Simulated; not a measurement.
# Cl2Hg2As2S6, PBE with spin-orbit coupling: a self-consistent calculation at fixed positions

Program: an electronic-structure code (development build), plane waves with its own PAW datasets. The cell is a known structure type with other elements put in, at an estimated volume. It was generated, and needn't be a real material.

## Input

Lengths are in Å, energies in eV and positions fractional. Keys for the starting density, mixing and convergence are left out.

```yaml
crystal:
  lattice:
    - [-7.900523, 0.0, 0.0]
    - [-1.442908, -5.765481, 3.071895]
    - [-1.442908, 5.765481, 3.071895]
  atoms:
    - { symbol: Cl, position: [0.75, 0.9779, 0.0221] }
    - { symbol: Cl, position: [0.25, 0.0221, 0.9779] }
    - { symbol: Hg, position: [0.2109, 0.7083, 0.3415] }
    - { symbol: Hg, position: [0.7109, 0.3415, 0.7083] }
    - { symbol: As, position: [0.7126, 0.6672, 0.3718] }
    - { symbol: As, position: [0.2126, 0.3718, 0.6672] }
    - { symbol: S, position: [0.5786, 0.4229, 0.4407] }
    - { symbol: S, position: [0.0786, 0.4407, 0.4229] }
    - { symbol: S, position: [0.0172, 0.1856, 0.7538] }
    - { symbol: S, position: [0.5172, 0.7538, 0.1856] }
    - { symbol: S, position: [0.5631, 0.0225, 0.7669] }
    - { symbol: S, position: [0.0631, 0.7669, 0.0225] }
kpoints:
  mp_grid: { grid: [3, 4, 4], shift: [0.0, 0.5, 0.5] }
magnetization:
  noncollinear: true
  spin_orbit: true
scf:
  occupations: { method: gaussian, width: 0.0968 }
hamiltonian:
  pseudopotentials: { kind: paw_fr }
  xc: pbe
basis:
  ecutwfc: 420
```

## Result

- Free energy: -44989.7618 eV per cell, -3749.1468 eV per atom (its zero depends on the PAW datasets)
- Energy extrapolated to zero smearing: -44989.7434 eV per cell
- Valence electrons: 120
- k-points at the start of the run: 16
- Spin: spinor wavefunctions, with every site's spin moment under 0.01 μB

Electrons near each atom are the smooth valence density's integral over a sphere (radii in Å: Cl 1.28, Hg 1.40, As 1.40, S 1.32). The spheres may overlap, only waves up to 11 Å⁻¹ are summed, and the values aren't ionic charges.

| Atom | Electrons |
|---|---|
| Cl 1 | 6.07 |
| Cl 2 | 6.07 |
| Hg 3 | 18.53 |
| Hg 4 | 18.53 |
| As 5 | 13.99 |
| As 6 | 13.99 |
| S 7 | 5.26 |
| S 8 | 5.26 |
| S 9 | 5.22 |
| S 10 | 5.22 |
| S 11 | 5.12 |
| S 12 | 5.12 |

Long-wave Fourier components of the smooth valence density, as its integral over the cell times exp(-iG·r), in electrons:

| h k l | d, Å | Re | Im |
|---|---|---|---|
| 0 1 -1 | 5.766 | -18.9 | 0.00 |
| 0 0 1 | 5.422 | -19.3 | 4.53 |
| 0 1 0 | 5.422 | -19.3 | 4.53 |
| 1 0 1 | 5.406 | -7.95 | 1.75 |
| 1 1 0 | 5.406 | 7.95 | -1.75 |
| 1 1 -1 | 4.488 | -0.76 | 2.90 |
| 1 -1 1 | 4.488 | 0.76 | -2.90 |
| 1 0 -1 | 3.703 | 8.94 | 0.24 |
| 1 -1 0 | 3.703 | -8.94 | -0.24 |
| 2 1 0 | 3.688 | 15.2 | 11.4 |
| 2 0 1 | 3.688 | 15.2 | 11.4 |
| 2 0 0 | 3.575 | -38.2 | -34.8 |
| 0 1 -2 | 3.259 | 39.3 | 11.9 |
| 0 2 -1 | 3.259 | 39.3 | -11.9 |

This state isn't known to be the ground state.
